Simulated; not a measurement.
# Hf2Si2Se2, PBE: a self-consistent calculation at fixed positions

Program: an electronic-structure code (development build), plane waves with its own PAW datasets. The cell is disordered. It was generated, and needn't be a real material.

## Input

Lengths are in Å, energies in eV and positions fractional. Keys for the starting density, mixing and convergence are left out.

```yaml
crystal:
  lattice:
    - [4.46044, -0.81334, 1.169443]
    - [-0.452511, 4.737341, -1.423859]
    - [0.567882, 1.491115, 5.160858]
  atoms:
    - { symbol: Hf, position: [0.596929, 0.528422, 0.355411] }
    - { symbol: Hf, position: [0.292449, 0.609332, 0.938377] }
    - { symbol: Si, position: [0.966809, 0.765776, 0.661975] }
    - { symbol: Si, position: [0.014703, 0.026762, 0.023753] }
    - { symbol: Se, position: [0.601349, 0.199492, 0.926719] }
    - { symbol: Se, position: [0.806535, 0.098685, 0.472853] }
kpoints:
  mp_grid: { grid: [4, 4, 4], shift: [0.5, 0.5, 0.5] }
magnetization:
  spin_polarized: false
scf:
  occupations: { method: fermi_dirac }
  lower_state_search: "off"
hamiltonian:
  pseudopotentials: { kind: paw }
  xc: pbe
basis:
  ecutwfc: 420
```

## Result

- Free energy: -43651.1146 eV per cell, -7275.1858 eV per atom (its zero depends on the PAW datasets)
- Energy extrapolated to zero smearing: -43651.0480 eV per cell
- Valence electrons: 92
- k-points at the start of the run: 32
- Spin: not polarised

Electrons near each atom are the smooth valence density's integral over a sphere (radii in Å: Hf 1.40, Si 1.40, Se 1.40). The spheres may overlap, only waves up to 11 Å⁻¹ are summed, and the values aren't ionic charges.

| Atom | Electrons |
|---|---|
| Hf 1 | 23.95 |
| Hf 2 | 24.06 |
| Si 3 | 3.49 |
| Si 4 | 3.71 |
| Se 5 | 15.30 |
| Se 6 | 15.30 |

Long-wave Fourier components of the smooth valence density, as its integral over the cell times exp(-iG·r), in electrons:

| h k l | d, Å | Re | Im |
|---|---|---|---|
| 0 0 1 | 5.151 | 6.96 | -3.49 |
| 0 1 0 | 4.684 | -20.3 | -0.88 |
| 1 0 0 | 4.225 | -24.2 | 11.8 |
| 1 0 1 | 3.890 | 7.56 | -23.2 |
| 1 -1 0 | 3.835 | -1.00 | 13.0 |
| 0 1 1 | 3.616 | -6.31 | 13.9 |
| 1 -1 1 | 3.433 | -28.4 | -15.5 |
| 0 1 -1 | 3.332 | -7.47 | -4.20 |
| 1 0 -1 | 2.871 | -18.9 | -30.8 |
| 1 -1 -1 | 2.811 | -13.5 | 21.0 |
| 1 1 0 | 2.719 | 36.9 | 13.7 |
| 1 1 1 | 2.687 | -15.8 | 14.0 |
| 0 0 2 | 2.576 | 22.7 | 36.1 |
| 1 0 2 | 2.569 | -6.74 | -21.6 |

This state isn't known to be the ground state.
